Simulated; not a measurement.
# AuTmSn, PBE: a self-consistent calculation at fixed positions

Program: an electronic-structure code (development build), plane waves with its own PAW datasets. The cell is disordered. It was generated, and needn't be a real material.

## Input

Lengths are in Å, energies in eV and positions fractional. Keys for the starting density, mixing and convergence are left out.

```yaml
crystal:
  lattice:
    - [4.475589, -0.627825, 0.338345]
    - [0.399441, 3.84087, 0.346612]
    - [0.171631, -0.558877, 4.150333]
  atoms:
    - { symbol: Au, position: [0.148495, 0.080623, 0.765284] }
    - { symbol: Tm, position: [0.703575, 0.108504, 0.32504] }
    - { symbol: Sn, position: [0.526534, 0.600653, 0.854142] }
kpoints:
  mp_grid: { grid: [4, 5, 4], shift: [0.5, 0.5, 0.0] }
magnetization:
  spin_polarized: false
scf:
  occupations: { method: fermi_dirac }
  lower_state_search: "off"
hamiltonian:
  pseudopotentials: { kind: paw }
  xc: pbe
basis:
  ecutwfc: 420
```

## Result

- Free energy: -32085.4554 eV per cell, -10695.1518 eV per atom (its zero depends on the PAW datasets)
- Energy extrapolated to zero smearing: -32085.2714 eV per cell
- Valence electrons: 56
- k-points at the start of the run: 40
- Spin: not polarised

Electrons near each atom are the smooth valence density's integral over a sphere (radii in Å: Au 1.40, Tm 1.40, Sn 1.40). The spheres may overlap, only waves up to 11 Å⁻¹ are summed, and the values aren't ionic charges.

| Atom | Electrons |
|---|---|
| Au 1 | 17.97 |
| Tm 2 | 21.02 |
| Sn 3 | 12.47 |

Long-wave Fourier components of the smooth valence density, as its integral over the cell times exp(-iG·r), in electrons:

| h k l | d, Å | Re | Im |
|---|---|---|---|
| 1 0 0 | 4.491 | -7.01 | 7.74 |
| 0 0 1 | 4.152 | -0.74 | 6.33 |
| 0 1 0 | 3.873 | 18.2 | -12.2 |
| 1 0 1 | 3.271 | 20.6 | -2.33 |
| 1 -1 0 | 2.968 | 4.80 | 7.68 |
| 1 1 0 | 2.899 | 12.9 | -2.59 |
| 0 1 -1 | 2.884 | -1.48 | 12.5 |
| 1 0 -1 | 2.866 | -23.0 | -11.3 |
| 0 1 1 | 2.783 | -14.8 | 0.75 |
| 1 -1 1 | 2.557 | 18.8 | 22.3 |
| 1 1 1 | 2.445 | 25.0 | -9.48 |
| 1 1 -1 | 2.314 | -22.7 | -9.21 |
| 1 -1 -1 | 2.293 | 1.04 | -23.9 |
| 2 0 0 | 2.245 | -7.56 | -17.2 |

This state isn't known to be the ground state.
